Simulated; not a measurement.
# Cs2CdCl4, B3LYP: a self-consistent calculation at fixed positions

Program: an electronic-structure code (development build), plane waves with its own PAW datasets. The cell is strained, with displaced atoms. It was generated, and needn't be a real material.

## Input

Lengths are in Å, energies in eV and positions fractional. Keys for the starting density, mixing and convergence are left out.

```yaml
crystal:
  lattice:
    - [-0.015001, 5.361334, -0.02574]
    - [5.283475, -0.015001, -0.101079]
    - [2.796425, 2.714468, -8.294608]
  atoms:
    - { symbol: Cs, position: [0.3944, 0.352846, 0.291188] }
    - { symbol: Cs, position: [0.64769, 0.609451, 0.722725] }
    - { symbol: Cd, position: [0.002293, 0.027106, 0.983783] }
    - { symbol: Cl, position: [0.178016, 0.12914, 0.704491] }
    - { symbol: Cl, position: [0.875059, 0.860848, 0.276476] }
    - { symbol: Cl, position: [0.473853, 0.985051, 0.008845] }
    - { symbol: Cl, position: [0.994858, 0.52504, 0.958551] }
kpoints:
  mp_grid: { grid: [2, 2, 1], shift: [0, 0, 0] }
magnetization:
  spin_polarized: false
scf:
  occupations: { method: fermi_dirac, width: 0.0672 }
hamiltonian:
  pseudopotentials: { kind: paw }
  xc: b3lyp
basis:
  ecutwfc: 420
```

## Result

The hybrid ran on the mesh above. Its free energy and density were then corrected to a 4×4×3 mesh, by adding the change that a BLYP run showed between the two meshes.

- Free energy: -23993.0649 eV per cell, -3427.5807 eV per atom (its zero depends on the PAW datasets)
- Valence electrons: 66
- k-points at the start of the run: 4
- Spin: not polarised

Electrons near each atom are the smooth valence density's integral over a sphere (radii in Å: Cs 1.40, Cd 1.40, Cl 1.28). The spheres may overlap, only waves up to 11 Å⁻¹ are summed, and the values aren't ionic charges.

| Atom | Electrons |
|---|---|
| Cs 1 | 6.68 |
| Cs 2 | 6.69 |
| Cd 3 | 18.78 |
| Cl 4 | 6.31 |
| Cl 5 | 6.27 |
| Cl 6 | 6.27 |
| Cl 7 | 6.29 |

Long-wave Fourier components of the smooth valence density, as its integral over the cell times exp(-iG·r), in electrons:

| h k l | d, Å | Re | Im |
|---|---|---|---|
| 0 0 1 | 8.226 | 25.3 | 3.18 |
| 1 0 1 | 5.112 | 17.8 | 2.83 |
| 0 1 1 | 5.086 | 17.0 | -1.46 |
| 1 0 0 | 5.082 | 15.3 | -0.98 |
| 0 1 0 | 4.972 | 16.2 | -2.15 |
| 0 0 2 | 4.113 | 6.96 | 4.79 |
| 0 1 2 | 3.880 | 15.3 | -2.33 |
| 1 0 2 | 3.853 | 14.2 | 3.68 |
| 1 0 -1 | 3.815 | 14.2 | -2.56 |
| 1 -1 0 | 3.773 | 23.3 | -2.79 |
| 1 1 1 | 3.751 | 23.7 | -4.01 |
| 0 1 -1 | 3.732 | 14.1 | -0.11 |
| 1 1 2 | 3.458 | 1.48 | -1.68 |
| 1 -1 -1 | 3.457 | 1.77 | 1.59 |

This state isn't known to be the ground state.
